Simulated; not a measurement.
# I12Zr2Cs4Lu, a composed functional: a self-consistent calculation at fixed positions

Program: an electronic-structure code (development build), plane waves with its own PAW datasets. The cell is a crystal's, with a point defect. It was generated, and needn't be a real material.

## Input

Lengths are in Å, energies in eV and positions fractional. Keys for the starting density, mixing and convergence are left out.

```yaml
crystal:
  lattice:
    - [-5.791142, -0.010928, 5.776673]
    - [5.825757, -0.005482, 5.811288]
    - [0.005446, 11.628811, -0.01641]
  atoms:
    - { symbol: I, position: [0.246744, 0.733641, 0.500778] }
    - { symbol: I, position: [0.771381, 0.245422, 0.998877] }
    - { symbol: I, position: [0.001223, 0.004123, 0.23804] }
    - { symbol: I, position: [0.498969, 0.496605, 0.741237] }
    - { symbol: I, position: [0.236784, 0.757556, 0.009521] }
    - { symbol: I, position: [0.713106, 0.246723, 0.499418] }
    - { symbol: I, position: [0.976815, 0.998271, 0.748596] }
    - { symbol: I, position: [0.523868, 0.466203, 0.262887] }
    - { symbol: I, position: [0.233298, 0.23019, 0.003007] }
    - { symbol: I, position: [0.796208, 0.758905, 0.497627] }
    - { symbol: I, position: [0.249853, 0.246713, 0.49583] }
    - { symbol: I, position: [0.744358, 0.749693, 0.002921] }
    - { symbol: Zr, position: [0.011846, 0.007447, 0.014787] }
    - { symbol: Zr, position: [0.490829, 0.508785, 0.5037] }
    - { symbol: Cs, position: [0.027746, 0.46772, 0.257046] }
    - { symbol: Cs, position: [0.513061, 0.003102, 0.755067] }
    - { symbol: Cs, position: [0.01191, 0.524225, 0.754379] }
    - { symbol: Cs, position: [0.457917, 0.003038, 0.273698] }
    - { symbol: Lu, position: [0.483832, 0.440736, 0.016818] }
kpoints:
  mp_grid: { grid: [3, 3, 2], shift: [0.5, 0.5, 0.0] }
magnetization:
  spin_polarized: false
scf:
  occupations: { method: fermi_dirac }
  lower_state_search: "off"
hamiltonian:
  pseudopotentials: { kind: paw }
  xc: { exchange: { slater: 0.47, rpw86: 0.53 }, correlation: pbe }
total_charge: 1
basis:
  ecutwfc: 420
```

## Result

- Free energy: -134542.6146 eV per cell, -7081.1902 eV per atom (its zero depends on the PAW datasets)
- Energy extrapolated to zero smearing: -134542.4819 eV per cell
- Valence electrons: 288
- k-points at the start of the run: 10
- Spin: not polarised

Electrons near each atom are the smooth valence density's integral over a sphere (radii in Å: I 1.40, Zr 1.40, Cs 1.40, Lu 1.40). The spheres may overlap, only waves up to 11 Å⁻¹ are summed, and the values aren't ionic charges.

| Atom | Electrons |
|---|---|
| I 1 | 15.11 |
| I 2 | 15.15 |
| I 3 | 15.15 |
| I 4 | 15.12 |
| I 5 | 15.12 |
| I 6 | 15.10 |
| I 7 | 15.05 |
| I 8 | 15.14 |
| I 9 | 15.26 |
| I 10 | 15.02 |
| I 11 | 15.09 |
| I 12 | 15.08 |
| Zr 13 | 10.17 |
| Zr 14 | 9.93 |
| Cs 15 | 6.64 |
| Cs 16 | 6.64 |
| Cs 17 | 6.64 |
| Cs 18 | 6.65 |
| Lu 19 | 22.84 |

Long-wave Fourier components of the smooth valence density, as its integral over the cell times exp(-iG·r), in electrons:

| h k l | d, Å | Re | Im |
|---|---|---|---|
| 0 0 1 | 11.629 | 21.5 | -5.21 |
| 0 1 0 | 8.229 | -17.9 | -12.8 |
| 1 0 0 | 8.180 | -17.1 | -3.49 |
| 0 1 -1 | 6.721 | 10.6 | -9.22 |
| 0 1 1 | 6.713 | -1.57 | -7.77 |
| 1 0 -1 | 6.699 | 8.83 | -1.92 |
| 1 0 1 | 6.682 | 0.05 | -0.61 |
| 0 0 2 | 5.814 | 73.6 | -6.80 |
| 1 -1 0 | 5.808 | 72.6 | -12.6 |
| 1 1 0 | 5.794 | 71.5 | 17.5 |
| 1 -1 -1 | 5.198 | 27.3 | 2.53 |
| 1 -1 1 | 5.194 | 14.1 | -3.43 |
| 1 1 -1 | 5.192 | 23.5 | -3.34 |
| 1 1 1 | 5.180 | 13.9 | -7.98 |

This state isn't known to be the ground state.
